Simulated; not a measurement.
# O8C2In2, a composed functional: a self-consistent calculation at fixed positions

Program: an electronic-structure code (development build), plane waves with its own PAW datasets. The cell is a known structure type with other elements put in, then strained and with its atoms displaced. It was generated, and needn't be a real material.

## Input

Lengths are in Å, energies in eV and positions fractional. Keys for the starting density, mixing and convergence are left out.

```yaml
crystal:
  lattice:
    - [2.296929, 3.593067, -0.029494]
    - [2.430946, -3.683675, 0.09477]
    - [-0.083219, 0.107107, -6.413818]
  atoms:
    - { symbol: O, position: [0.660567, 0.757444, 0.724005] }
    - { symbol: O, position: [0.27194, 0.238017, 0.241996] }
    - { symbol: O, position: [0.736032, 0.682321, 0.246401] }
    - { symbol: O, position: [0.204031, 0.286298, 0.75222] }
    - { symbol: C, position: [0.331872, 0.600434, 0.750651] }
    - { symbol: C, position: [0.58674, 0.37273, 0.26045] }
    - { symbol: In, position: [0.999288, 0.964766, 0.011019] }
    - { symbol: In, position: [0.984963, 0.947273, 0.501833] }
    - { symbol: O, position: [0.253321, 0.754969, 0.940313] }
    - { symbol: O, position: [0.745664, 0.24703, 0.431935] }
    - { symbol: O, position: [0.776515, 0.266745, 0.073021] }
    - { symbol: O, position: [0.270421, 0.788887, 0.525766] }
kpoints:
  mp_grid: { grid: [5, 5, 3], shift: [0.0, 0.0, 0.0] }
magnetization:
  spin_polarized: false
scf:
  occupations: { method: cold, width: 0.0428 }
  lower_state_search: "off"
hamiltonian:
  pseudopotentials: { kind: paw }
  xc: { exchange: rpbe, correlation: pbe }
basis:
  ecutwfc: 420
```

## Result

- Free energy: -16252.3860 eV per cell, -1354.3655 eV per atom (its zero depends on the PAW datasets)
- Energy extrapolated to zero smearing: -16252.3858 eV per cell
- Valence electrons: 82
- k-points at the start of the run: 38
- Spin: not polarised

Electrons near each atom are the smooth valence density's integral over a sphere (radii in Å: O 0.95, C 1.06, In 1.40). The spheres may overlap, only waves up to 11 Å⁻¹ are summed, and the values aren't ionic charges.

| Atom | Electrons |
|---|---|
| O 1 | 6.10 |
| O 2 | 6.20 |
| O 3 | 6.19 |
| O 4 | 6.09 |
| C 5 | 5.52 |
| C 6 | 5.90 |
| In 7 | 12.75 |
| In 8 | 13.09 |
| O 9 | 5.94 |
| O 10 | 5.68 |
| O 11 | 5.69 |
| O 12 | 5.85 |

Long-wave Fourier components of the smooth valence density, as its integral over the cell times exp(-iG·r), in electrons:

| h k l | d, Å | Re | Im |
|---|---|---|---|
| 0 0 1 | 6.409 | -1.05 | -2.55 |
| 0 1 0 | 4.030 | 12.1 | 4.28 |
| 1 0 0 | 3.896 | 12.1 | -0.56 |
| 1 -1 0 | 3.635 | 15.1 | -1.60 |
| 0 1 -1 | 3.475 | 8.63 | -2.34 |
| 0 1 1 | 3.351 | -11.0 | -1.34 |
| 1 0 -1 | 3.335 | -8.24 | -1.32 |
| 1 0 1 | 3.324 | 11.9 | -1.71 |
| 1 -1 1 | 3.208 | -11.4 | -0.18 |
| 0 0 2 | 3.205 | 6.75 | -1.52 |
| 1 -1 -1 | 3.118 | 11.2 | 1.38 |
| 0 1 -2 | 2.559 | 17.9 | 6.80 |
| 1 0 -2 | 2.479 | 13.8 | 0.93 |
| 1 0 2 | 2.471 | 18.5 | -0.81 |

This state isn't known to be the ground state.
